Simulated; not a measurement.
# V, a composed functional: a self-consistent calculation at fixed positions

Program: an electronic-structure code (development build), plane waves with its own PAW datasets. The cell is a known structure type with other elements put in, then strained and with its atoms displaced. It was generated, and needn't be a real material.

## Input

Lengths are in Å, energies in eV and positions fractional. Keys for the starting density, mixing and convergence are left out.

```yaml
crystal:
  lattice:
    - [-1.523828, 1.510865, 1.538423]
    - [1.513315, -1.51237, 1.529415]
    - [1.53642, 1.524962, -1.539928]
  atoms:
    - { symbol: V, position: [0.978769, 0.180113, 0.059356] }
kpoints:
  mp_grid: { grid: [5, 5, 5], shift: [0, 0, 0] }
magnetization:
  spin_polarized: false
scf:
  occupations: { method: fermi_dirac }
hamiltonian:
  pseudopotentials: { kind: paw }
  xc:
    exchange: pbe
    correlation: pbe
    exx: { coeff: 0.187, omega: 0.201 }
basis:
  ecutwfc: 420
```

## Result

The hybrid ran on the mesh above. Its free energy and density were then corrected to a 8×8×8 mesh, by adding the change that a PBE run showed between the two meshes.

- Free energy: -2911.2055 eV per cell, -2911.2055 eV per atom (its zero depends on the PAW datasets)
- Valence electrons: 13
- k-points at the start of the run: 63
- Spin: not polarised

Electrons near each atom are the smooth valence density's integral over a sphere (radii in Å: V 1.40). The spheres may overlap, only waves up to 11 Å⁻¹ are summed, and the values aren't ionic charges.

| Atom | Electrons |
|---|---|
| V 1 | 12.35 |

Long-wave Fourier components of the smooth valence density, as its integral over the cell times exp(-iG·r), in electrons:

| h k l | d, Å | Re | Im |
|---|---|---|---|
| 1 0 -1 | 2.170 | 5.38 | 2.99 |
| 0 0 1 | 2.160 | 5.71 | -2.23 |
| 0 1 -1 | 2.159 | 4.44 | -4.21 |
| 1 0 0 | 2.157 | 6.06 | 0.81 |
| 0 1 0 | 2.155 | 2.60 | -5.53 |
| 1 -1 0 | 2.143 | 1.83 | 5.78 |
| 1 1 -1 | 1.534 | 3.13 | -2.26 |
| 1 -1 -1 | 1.525 | -0.26 | 3.82 |
| 1 -1 1 | 1.518 | 2.39 | 2.96 |
| 1 1 -2 | 1.254 | 2.46 | -0.63 |
| 1 0 -2 | 1.252 | 1.61 | 1.95 |
| 2 0 -1 | 1.250 | 2.02 | 1.51 |
| 0 1 -2 | 1.248 | 2.33 | -0.94 |
| 1 1 0 | 1.248 | 1.35 | -2.10 |

This state isn't known to be the ground state.
